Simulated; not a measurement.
# Li2CuSn, PBE with spin-orbit coupling: a self-consistent calculation at fixed positions

Program: an electronic-structure code (development build), plane waves with its own PAW datasets. The cell is a crystal's, with a point defect. It was generated, and needn't be a real material.

## Input

Lengths are in Å, energies in eV and positions fractional. Keys for the starting density, mixing and convergence are left out.

```yaml
crystal:
  lattice:
    - [-0.00109, 3.089036, 3.090702]
    - [3.085611, 0.001582, 3.08803]
    - [3.085833, 3.086586, 0.00136]
  atoms:
    - { symbol: Li, position: [0.46082, 0.54829, 0.486509] }
    - { symbol: Cu, position: [0.971522, 0.99603, 0.999127], spin: 1, spin_axis: [0.70702, 0.70719, 0.00031] }
    - { symbol: Sn, position: [0.717751, 0.733607, 0.716274] }
    - { symbol: Li, position: [0.255869, 0.246498, 0.252823] }
kpoints:
  mp_grid: { grid: [5, 5, 5], shift: [0.0, 0.0, 0.0] }
magnetization:
  noncollinear: true
  spin_orbit: true
scf:
  occupations: { method: cold, width: 0.2451 }
hamiltonian:
  pseudopotentials: { kind: paw_fr }
  xc: pbe
basis:
  ecutwfc: 420
```

## Result

- Free energy: -13062.3118 eV per cell, -3265.5779 eV per atom (its zero depends on the PAW datasets)
- Energy extrapolated to zero smearing: -13062.3141 eV per cell
- Valence electrons: 39
- k-points at the start of the run: 125
- Spin: spinor wavefunctions, with every site's spin moment under 0.01 μB

Electrons near each atom are the smooth valence density's integral over a sphere (radii in Å: Li 1.40, Cu 1.40, Sn 1.40). The spheres may overlap, only waves up to 11 Å⁻¹ are summed, and the values aren't ionic charges.

| Atom | Electrons |
|---|---|
| Li 1 | 3.04 |
| Cu 2 | 18.64 |
| Sn 3 | 12.43 |
| Li 4 | 2.86 |

Long-wave Fourier components of the smooth valence density, as the integral over the cell of the density times exp(-iG·r), in electrons:

| h k l | d, Å | Re | Im |
|---|---|---|---|
| 1 0 0 | 3.567 | 11.4 | 9.39 |
| 1 1 1 | 3.566 | 17.9 | -2.85 |
| 0 0 1 | 3.564 | 11.6 | 6.99 |
| 0 1 0 | 3.563 | 12.7 | 8.26 |
| 1 1 0 | 3.089 | 6.46 | 0.38 |
| 1 0 1 | 3.087 | 6.75 | 0.05 |
| 0 1 1 | 3.086 | 6.74 | -2.58 |
| 2 1 1 | 2.185 | 18.6 | 8.71 |
| 1 0 -1 | 2.184 | 20.8 | 2.26 |
| 1 -1 0 | 2.183 | 20.6 | 3.15 |
| 1 2 1 | 2.183 | 19.5 | 5.75 |
| 1 1 2 | 2.182 | 19.2 | 6.52 |
| 0 1 -1 | 2.182 | 20.8 | -0.92 |
| 2 1 0 | 1.863 | 10.9 | 1.06 |

This state isn't known to be the ground state.
